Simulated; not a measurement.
# NaSn2As2, a composed functional: a self-consistent calculation at fixed positions

Program: an electronic-structure code (development build), plane waves with its own PAW datasets. The cell is strained, with displaced atoms. It was generated, and needn't be a real material.

## Input

Lengths are in Å, energies in eV and positions fractional. Keys for the starting density, mixing and convergence are left out.

```yaml
crystal:
  lattice:
    - [3.902498, 0.067313, 0.013461]
    - [-1.892954, 3.44982, -0.023248]
    - [-1.900926, 1.083727, 9.200623]
  atoms:
    - { symbol: Na, position: [0.93822, 0.943757, 0.99534] }
    - { symbol: Sn, position: [0.235899, 0.796447, 0.643828] }
    - { symbol: Sn, position: [0.772075, 0.262385, 0.370624] }
    - { symbol: As, position: [0.46734, 0.660279, 0.228313] }
    - { symbol: As, position: [0.682529, 0.401081, 0.80661] }
kpoints:
  mp_grid: { grid: [4, 4, 1], shift: [0, 0, 0] }
magnetization:
  spin_polarized: false
scf:
  occupations: { method: cold, width: 0.0208 }
hamiltonian:
  pseudopotentials: { kind: paw }
  xc: { exchange: pbesol, correlation: pbesol, exx: { coeff: 0.203 } }
basis:
  ecutwfc: 420
```

## Result

The hybrid ran on the mesh above. Its free energy and density were then corrected to a 5×5×2 mesh, by adding the change that a PBEsol run showed between the two meshes.

- Free energy: -23066.1701 eV per cell, -4613.2340 eV per atom (its zero depends on the PAW datasets)
- Valence electrons: 67
- k-points at the start of the run: 10
- Spin: not polarised

Electrons near each atom are the smooth valence density's integral over a sphere (radii in Å: Na 1.40, Sn 1.40, As 1.40). The spheres may overlap, only waves up to 11 Å⁻¹ are summed, and the values aren't ionic charges.

| Atom | Electrons |
|---|---|
| Na 1 | 8.35 |
| Sn 2 | 12.17 |
| Sn 3 | 12.28 |
| As 4 | 14.16 |
| As 5 | 14.07 |

Long-wave Fourier components of the smooth valence density, as the integral over the cell of the density times exp(-iG·r), in electrons:

| h k l | d, Å | Re | Im |
|---|---|---|---|
| 0 0 1 | 9.212 | -1.54 | 0.27 |
| 0 0 2 | 4.606 | -16.9 | 5.52 |
| 0 1 0 | 3.459 | -6.35 | 4.98 |
| 1 0 0 | 3.428 | -6.70 | 10.4 |
| 0 1 1 | 3.369 | 3.32 | 2.51 |
| 1 0 -1 | 3.349 | 0.25 | -0.99 |
| 1 -1 -1 | 3.326 | -5.02 | 5.15 |
| 1 -1 0 | 3.268 | -8.31 | -2.87 |
| 0 1 -1 | 3.122 | -0.28 | 2.06 |
| 1 0 1 | 3.091 | 3.67 | 10.9 |
| 0 0 3 | 3.071 | 7.41 | 3.15 |
| 1 -1 -2 | 3.005 | 1.35 | 1.91 |
| 0 1 2 | 2.933 | 38.1 | -9.10 |
| 1 0 -2 | 2.927 | 40.4 | -1.73 |

This state isn't known to be the ground state.
